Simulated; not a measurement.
# OH2, r2SCAN: a self-consistent calculation at fixed positions

Program: an electronic-structure code (development build), plane waves with its own PAW datasets. The system is an isolated atom, molecule or cluster in a periodic box.

## Input

Lengths are in Å, energies in eV and positions fractional. Keys for the starting density, mixing and convergence are left out.

```yaml
crystal:
  lattice:
    - [11.783171, 0.0, 0.0]
    - [0.0, 12.214459, 0.0]
    - [0.0, 0.0, 12.566436]
  atoms:
    - { symbol: O, position: [0.481567222, 0.465195152, 0.488495786] }
    - { symbol: H, position: [0.518432778, 0.464563271, 0.548448842] }
    - { symbol: H, position: [0.495856966, 0.535436729, 0.451551158] }
kpoints:
  mp_grid: { grid: [1, 1, 1], shift: [0.0, 0.0, 0.0] }
magnetization:
  spin_polarized: false
scf:
  occupations: { method: fermi_dirac }
  lower_state_search: "off"
hamiltonian:
  pseudopotentials: { kind: paw }
  xc: r2scan
basis:
  ecutwfc: 500
```

## Result

- Free energy: -600.0769 eV per cell, -200.0256 eV per atom (its zero depends on the PAW datasets)
- Energy extrapolated to zero smearing: -600.0769 eV per cell
- Valence electrons: 8
- k-points at the start of the run: 1
- Spin: not polarised

Electrons near each atom are the smooth valence density's integral over a sphere (radii in Å: O 0.95, H 0.66). The spheres may overlap, only waves up to 11 Å⁻¹ are summed, and the values aren't ionic charges.

| Atom | Electrons |
|---|---|
| O 1 | 6.06 |
| H 2 | 1.35 |
| H 3 | 0.99 |

Long-wave Fourier components of the smooth valence density, as its integral over the cell times exp(-iG·r), in electrons:

| h k l | d, Å | Re | Im |
|---|---|---|---|
| 0 0 1 | 12.566 | -7.75 | -0.48 |
| 0 1 0 | 12.214 | -7.63 | -1.41 |
| 1 0 0 | 11.783 | -7.74 | -0.69 |
| 0 1 1 | 8.759 | 7.36 | 1.83 |
| 0 1 -1 | 8.759 | 7.44 | 0.93 |
| 1 0 1 | 8.595 | 7.44 | 1.14 |
| 1 0 -1 | 8.595 | 7.57 | 0.22 |
| 1 1 0 | 8.480 | 7.25 | 2.03 |
| 1 -1 0 | 8.480 | 7.52 | -0.70 |
| 1 1 1 | 7.029 | -6.93 | -2.40 |
| 1 1 -1 | 7.029 | -7.13 | -1.56 |
| 1 -1 1 | 7.029 | -7.27 | 0.23 |
| 1 -1 -1 | 7.029 | -7.31 | 1.13 |
| 0 0 2 | 6.283 | 7.07 | 0.89 |

This state isn't known to be the ground state.
